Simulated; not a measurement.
# Y3Sn6, r2SCAN: a self-consistent calculation at fixed positions

Program: an electronic-structure code (development build), plane waves with its own PAW datasets. The cell is a known structure type with other elements put in, then strained and with its atoms displaced. It was generated, and needn't be a real material.

## Input

Lengths are in Å, energies in eV and positions fractional. Keys for the starting density, mixing and convergence are left out.

```yaml
crystal:
  lattice:
    - [2.780187, 4.883295, -0.045853]
    - [-2.788046, 4.887833, -0.03226]
    - [-0.018679, -0.061972, 7.635586]
  atoms:
    - { symbol: "Y", position: [0.417536, 0.557391, 0.536258] }
    - { symbol: "Y", position: [0.476101, 0.020902, 0.786079] }
    - { symbol: "Y", position: [0.043361, 0.493035, 0.183846] }
    - { symbol: Sn, position: [0.106076, 0.174142, 0.490454] }
    - { symbol: Sn, position: [0.854238, 0.28496, 0.813141] }
    - { symbol: Sn, position: [0.635522, 0.123309, 0.12427] }
    - { symbol: Sn, position: [0.864952, 0.817679, 0.500658] }
    - { symbol: Sn, position: [0.128039, 0.672251, 0.815648] }
    - { symbol: Sn, position: [0.347175, 0.890217, 0.173174] }
kpoints:
  mp_grid: { grid: [4, 4, 3], shift: [0.0, 0.0, 0.0] }
magnetization:
  spin_polarized: false
scf:
  occupations: { method: gaussian, width: 0.1321 }
  lower_state_search: "off"
hamiltonian:
  pseudopotentials: { kind: paw }
  xc: r2scan
basis:
  ecutwfc: 500
```

## Result

- Free energy: -47810.3240 eV per cell, -5312.2582 eV per atom (its zero depends on the PAW datasets)
- Energy extrapolated to zero smearing: -47810.3065 eV per cell
- Valence electrons: 117
- k-points at the start of the run: 26
- Spin: not polarised

Electrons near each atom are the smooth valence density's integral over a sphere (radii in Å: Y 1.40, Sn 1.40). The spheres may overlap, only waves up to 11 Å⁻¹ are summed, and the values aren't ionic charges.

| Atom | Electrons |
|---|---|
| Y 1 | 9.21 |
| Y 2 | 9.12 |
| Y 3 | 9.06 |
| Sn 4 | 12.57 |
| Sn 5 | 12.41 |
| Sn 6 | 12.47 |
| Sn 7 | 12.59 |
| Sn 8 | 12.57 |
| Sn 9 | 12.44 |

Long-wave Fourier components of the smooth valence density, as its integral over the cell times exp(-iG·r), in electrons:

| h k l | d, Å | Re | Im |
|---|---|---|---|
| 0 0 1 | 7.635 | -3.80 | 5.21 |
| 1 1 0 | 4.885 | -2.45 | 4.28 |
| 0 1 0 | 4.841 | 11.0 | -0.08 |
| 1 0 0 | 4.834 | 9.70 | -5.82 |
| 1 1 -1 | 4.145 | 2.32 | -5.31 |
| 1 0 -1 | 4.107 | -6.84 | -4.34 |
| 0 1 -1 | 4.095 | 1.21 | 1.65 |
| 1 1 1 | 4.085 | -3.29 | 12.6 |
| 0 1 1 | 4.082 | 3.48 | -12.3 |
| 1 0 1 | 4.062 | -12.8 | 9.91 |
| 0 0 2 | 3.817 | -3.94 | -7.53 |
| 1 1 -2 | 3.032 | -0.45 | -0.26 |
| 1 0 -2 | 3.014 | 5.18 | -10.1 |
| 0 1 -2 | 3.003 | 1.03 | 6.87 |

This state isn't known to be the ground state.
